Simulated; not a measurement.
# RbScS2, r2SCAN: a self-consistent calculation at fixed positions

Program: an electronic-structure code (development build), plane waves with its own PAW datasets. The cell is disordered. It was generated, and needn't be a real material.

## Input

Lengths are in Å, energies in eV and positions fractional. Keys for the starting density, mixing and convergence are left out.

```yaml
crystal:
  lattice:
    - [4.406008, 1.606088, 3.15384]
    - [0.384443, 4.775982, 0.179194]
    - [-0.847054, 0.243806, 4.760705]
  atoms:
    - { symbol: Rb, position: [0.582019, 0.106083, 0.691025] }
    - { symbol: Sc, position: [0.895485, 0.574721, 0.075559] }
    - { symbol: S, position: [0.155585, 0.176258, 0.401053] }
    - { symbol: S, position: [0.212357, 0.654156, 0.400787] }
kpoints:
  mp_grid: { grid: [4, 4, 4], shift: [0.0, 0.0, 0.0] }
magnetization:
  spin_polarized: false
scf:
  occupations: { method: fermi_dirac }
  lower_state_search: "off"
hamiltonian:
  pseudopotentials: { kind: paw }
  xc: r2scan
basis:
  ecutwfc: 500
```

## Result

- Free energy: -7231.4604 eV per cell, -1807.8651 eV per atom (its zero depends on the PAW datasets)
- Energy extrapolated to zero smearing: -7231.3933 eV per cell
- Valence electrons: 32
- k-points at the start of the run: 36
- Spin: not polarised

Electrons near each atom are the smooth valence density's integral over a sphere (radii in Å: Rb 1.40, Sc 1.40, S 1.32). The spheres may overlap, only waves up to 11 Å⁻¹ are summed, and the values aren't ionic charges.

| Atom | Electrons |
|---|---|
| Rb 1 | 7.53 |
| Sc 2 | 9.25 |
| S 3 | 5.32 |
| S 4 | 5.28 |

Long-wave Fourier components of the smooth valence density, as its integral over the cell times exp(-iG·r), in electrons:

| h k l | d, Å | Re | Im |
|---|---|---|---|
| 1 0 0 | 4.745 | 4.73 | 0.24 |
| 0 1 0 | 4.439 | -2.84 | -0.54 |
| 0 0 1 | 4.357 | -1.73 | -2.99 |
| 1 0 1 | 4.249 | 0.11 | -0.33 |
| 1 1 0 | 4.087 | -8.95 | 3.37 |
| 1 1 1 | 3.512 | -11.0 | -1.41 |
| 0 1 -1 | 3.276 | -10.1 | -2.46 |
| 0 1 1 | 2.966 | -2.27 | 9.30 |
| 1 -1 0 | 2.769 | -6.16 | -4.78 |
| 1 -1 1 | 2.761 | -2.25 | -7.74 |
| 2 1 1 | 2.698 | -2.36 | -0.09 |
| 1 0 -1 | 2.684 | 6.02 | 11.4 |
| 1 1 -1 | 2.635 | -1.10 | -3.05 |
| 2 0 1 | 2.609 | 6.28 | 10.3 |

This state isn't known to be the ground state.
